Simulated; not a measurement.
# Ti2O2, r2SCAN +U: a self-consistent calculation at fixed positions

Program: an electronic-structure code (development build), plane waves with its own PAW datasets. The cell is a known structure type with other elements put in, at an estimated volume. It was generated, and needn't be a real material.

## Input

Lengths are in Å, energies in eV and positions fractional. Keys for the starting density, mixing and convergence are left out.

```yaml
crystal:
  lattice:
    - [4.52690907, 2.26345454, 2.26345454]
    - [2.26345454, 4.52690907, 2.26345454]
    - [2.26345454, 2.26345454, 4.52690907]
  atoms:
    - { symbol: Ti, position: [0.0, 0.0, 0.0], spin: 2.0 }
    - { symbol: Ti, position: [0.5, 0.5, 0.5], spin: -2.0 }
    - { symbol: O, position: [0.25, 0.25, 0.25] }
    - { symbol: O, position: [0.75, 0.75, 0.75] }
kpoints:
  mp_grid: { grid: [7, 7, 7], shift: [0.0, 0.0, 0.0] }
magnetization:
  spin_polarized: true
scf:
  occupations: { method: gaussian, width: 0.0167 }
hamiltonian:
  pseudopotentials: { kind: paw }
  xc: r2scan
  hubbard:
    projectors: all-electron-ortho-atomic
    sites: [{ species: Ti, l: d, u_eff: 4.51 }]
basis:
  ecutwfc: 500
```

## Result

- Free energy: -6146.4123 eV per cell, -1536.6031 eV per atom (its zero depends on the PAW datasets)
- Energy extrapolated to zero smearing: -6146.4123 eV per cell
- Valence electrons: 36
- k-points at the start of the run: 172 (the crystal's symmetry wasn't imposed)
- Spin: collinear
- Total spin moment of the cell: about 0.0 μB

Electrons near each atom are the smooth valence density's integral over a sphere (radii in Å: Ti 1.40, O 0.95). The spheres may overlap, only waves up to 11 Å⁻¹ are summed, and the values aren't ionic charges. The spin moments are the program's own, from other spheres that don't overlap.

| Atom | Electrons | Spin moment, μB |
|---|---|---|
| Ti 1 | 10.90 | 1.44 |
| Ti 2 | 10.90 | -1.44 |
| O 3 | 5.78 | 0.00 |
| O 4 | 5.78 | 0.00 |

Long-wave Fourier components of the smooth valence density, as its integral over the cell times exp(-iG·r), in electrons:

| h k l | d, Å | Re | Im |
|---|---|---|---|
| 2 2 2 | 2.614 | 4.88 | 0.00 |
| 0 1 1 | 2.614 | 4.88 | 0.00 |
| 1 0 1 | 2.614 | 4.88 | 0.00 |
| 1 1 0 | 2.614 | 5.03 | 0.00 |
| 1 2 1 | 2.264 | 18.6 | 0.00 |
| 2 1 1 | 2.264 | 18.6 | 0.00 |
| 1 1 2 | 2.264 | 18.6 | 0.00 |
| 3 3 2 | 1.601 | 11.3 | 0.00 |
| 3 2 3 | 1.601 | 10.8 | 0.00 |
| 2 3 3 | 1.601 | 10.8 | 0.00 |
| 0 1 -1 | 1.601 | 11.3 | 0.00 |
| 1 0 -1 | 1.601 | 11.3 | 0.00 |
| 1 -1 0 | 1.601 | 10.8 | 0.00 |
| 3 4 3 | 1.365 | 2.13 | 0.00 |

This state isn't known to be the ground state.
